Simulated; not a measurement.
# VSe6GaP2, r2SCAN: a self-consistent calculation at fixed positions

Program: an electronic-structure code (development build), plane waves with its own PAW datasets. The cell is a known structure type with other elements put in, then strained and with its atoms displaced. It was generated, and needn't be a real material.

## Input

Lengths are in Å, energies in eV and positions fractional. Keys for the starting density, mixing and convergence are left out.

```yaml
crystal:
  lattice:
    - [6.358038, 0.0121, 0.004608]
    - [3.168503, -5.512352, 0.006723]
    - [2.021242, 0.009216, -6.695232]
  atoms:
    - { symbol: V, position: [0.384799, 0.333812, 0.010767] }
    - { symbol: Se, position: [0.367389, 0.689383, 0.724503] }
    - { symbol: Se, position: [0.969171, 0.67021, 0.292038] }
    - { symbol: Ga, position: [0.718992, 0.633745, 0.992608] }
    - { symbol: Se, position: [0.704043, 0.077266, 0.770885] }
    - { symbol: Se, position: [0.236285, 0.04633, 0.256358] }
    - { symbol: P, position: [0.060533, 0.990373, 0.838179] }
    - { symbol: P, position: [0.907933, 0.998431, 0.149629] }
    - { symbol: Se, position: [0.571605, 0.284045, 0.261989] }
    - { symbol: Se, position: [0.176496, 0.310305, 0.727857] }
kpoints:
  mp_grid: { grid: [4, 3, 3], shift: [0.0, 0.0, 0.5] }
magnetization:
  spin_polarized: false
scf:
  occupations: { method: fermi_dirac }
  lower_state_search: "off"
hamiltonian:
  pseudopotentials: { kind: paw }
  xc: r2scan
total_charge: -2
basis:
  ecutwfc: 500
```

## Result

- Free energy: -41077.1773 eV per cell, -4107.7177 eV per atom (its zero depends on the PAW datasets)
- Energy extrapolated to zero smearing: -41077.0461 eV per cell
- Valence electrons: 134
- k-points at the start of the run: 19
- Spin: not polarised

Electrons near each atom are the smooth valence density's integral over a sphere (radii in Å: V 1.40, Se 1.40, Ga 1.40, P 1.39). The spheres may overlap, only waves up to 11 Å⁻¹ are summed, and the values aren't ionic charges.

| Atom | Electrons |
|---|---|
| V 1 | 12.42 |
| Se 2 | 15.43 |
| Se 3 | 15.28 |
| Ga 4 | 11.74 |
| Se 5 | 15.37 |
| Se 6 | 15.06 |
| P 7 | 5.50 |
| P 8 | 5.58 |
| Se 9 | 15.56 |
| Se 10 | 15.09 |

Long-wave Fourier components of the smooth valence density, as its integral over the cell times exp(-iG·r), in electrons:

| h k l | d, Å | Re | Im |
|---|---|---|---|
| 0 0 1 | 6.697 | 20.0 | 0.02 |
| 0 1 0 | 5.518 | -0.16 | -13.0 |
| 1 0 0 | 5.338 | -9.03 | -10.3 |
| 1 1 0 | 5.324 | -4.09 | 18.3 |
| 1 0 1 | 4.811 | -4.04 | 0.70 |
| 1 1 1 | 4.795 | -0.14 | 6.68 |
| 0 1 -1 | 4.262 | -4.27 | -2.07 |
| 0 1 1 | 4.255 | -4.99 | -5.47 |
| 1 0 -1 | 3.738 | -13.6 | 15.0 |
| 1 1 -1 | 3.735 | -6.43 | -2.81 |
| 0 0 2 | 3.348 | -49.7 | 4.24 |
| 1 0 2 | 3.229 | -13.9 | 20.4 |
| 1 1 2 | 3.223 | -14.1 | -12.9 |
| 1 -1 0 | 3.153 | 12.3 | -12.9 |

This state isn't known to be the ground state.
